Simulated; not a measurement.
# Ba8Bi8Zn4, r2SCAN: a self-consistent calculation at fixed positions

Program: an electronic-structure code (development build), plane waves with its own PAW datasets. The cell is a slab in vacuum. It was generated, and needn't be a real material.

## Input

Lengths are in Å, energies in eV and positions fractional. Keys for the starting density, mixing and convergence are left out.

```yaml
crystal:
  lattice:
    - [8.676294, 0.0, 0.0]
    - [2.86045, -8.13322, 0.0]
    - [0.0, 0.0, 21.773879]
  atoms:
    - { symbol: Ba, position: [0.515217, 0.218298, 0.069393] }
    - { symbol: Ba, position: [0.041061, 0.726787, 0.308279] }
    - { symbol: Ba, position: [0.002736, 0.288554, 0.170306] }
    - { symbol: Ba, position: [0.528867, 0.790795, 0.405583] }
    - { symbol: Ba, position: [0.971563, 0.760107, 0.049359] }
    - { symbol: Ba, position: [0.497298, 0.265494, 0.288431] }
    - { symbol: Ba, position: [0.549018, 0.746025, 0.190347] }
    - { symbol: Ba, position: [0.074872, 0.24609, 0.425712] }
    - { symbol: Bi, position: [0.263527, 0.97266, 0.067535] }
    - { symbol: Bi, position: [0.788069, 0.471972, 0.306655] }
    - { symbol: Bi, position: [0.263198, 0.527305, 0.16844] }
    - { symbol: Bi, position: [0.783347, 0.03257, 0.406457] }
    - { symbol: Bi, position: [0.727664, 0.507075, 0.050995] }
    - { symbol: Bi, position: [0.249254, 0.00998, 0.288188] }
    - { symbol: Bi, position: [0.803165, 0.995604, 0.185776] }
    - { symbol: Bi, position: [0.323541, 0.499416, 0.42442] }
    - { symbol: Zn, position: [0.383902, 0.622959, 0.060491] }
    - { symbol: Zn, position: [0.907647, 0.131196, 0.297452] }
    - { symbol: Zn, position: [0.142745, 0.87802, 0.178677] }
    - { symbol: Zn, position: [0.668429, 0.382827, 0.413963] }
kpoints:
  mp_grid: { grid: [3, 3, 1], shift: [0.5, 0.0, 0.0] }
magnetization:
  spin_polarized: false
scf:
  occupations: { method: fermi_dirac, width: 0.0668 }
  lower_state_search: "off"
hamiltonian:
  pseudopotentials: { kind: paw }
  xc: r2scan
basis:
  ecutwfc: 500
```

## Result

- Free energy: -160319.7481 eV per cell, -8015.9874 eV per atom (its zero depends on the PAW datasets)
- Energy extrapolated to zero smearing: -160319.7199 eV per cell
- Valence electrons: 248
- k-points at the start of the run: 5
- Spin: not polarised

Electrons near each atom are the smooth valence density's integral over a sphere (radii in Å: Ba 1.40, Bi 1.40, Zn 1.40). The spheres may overlap, only waves up to 11 Å⁻¹ are summed, and the values aren't ionic charges.

| Atom | Electrons |
|---|---|
| Ba 1 | 7.34 |
| Ba 2 | 7.36 |
| Ba 3 | 7.36 |
| Ba 4 | 7.34 |
| Ba 5 | 7.32 |
| Ba 6 | 7.35 |
| Ba 7 | 7.35 |
| Ba 8 | 7.32 |
| Bi 9 | 12.92 |
| Bi 10 | 13.02 |
| Bi 11 | 12.99 |
| Bi 12 | 12.94 |
| Bi 13 | 12.91 |
| Bi 14 | 13.00 |
| Bi 15 | 13.00 |
| Bi 16 | 12.91 |
| Zn 17 | 11.11 |
| Zn 18 | 11.20 |
| Zn 19 | 11.19 |
| Zn 20 | 11.13 |

Long-wave Fourier components of the smooth valence density, as its integral over the cell times exp(-iG·r), in electrons:

| h k l | d, Å | Re | Im |
|---|---|---|---|
| 0 0 1 | 21.774 | 12.7 | -166 |
| 0 0 2 | 10.887 | -13.4 | -1.45 |
| 1 0 0 | 8.185 | 2.01 | -0.23 |
| 0 1 0 | 8.133 | -0.81 | -0.51 |
| 1 0 1 | 7.661 | -1.98 | -28.4 |
| 1 0 -1 | 7.661 | -1.79 | -7.44 |
| 0 1 1 | 7.619 | -1.64 | 16.7 |
| 0 1 -1 | 7.619 | 3.92 | 35.8 |
| 0 0 3 | 7.258 | 14.3 | -56.6 |
| 1 1 0 | 7.058 | 52.2 | -9.66 |
| 1 1 1 | 6.714 | -4.99 | -43.9 |
| 1 1 -1 | 6.714 | 6.72 | 25.7 |
| 1 0 2 | 6.542 | -51.3 | -0.21 |
| 1 0 -2 | 6.542 | 1.80 | -0.47 |

This state isn't known to be the ground state.
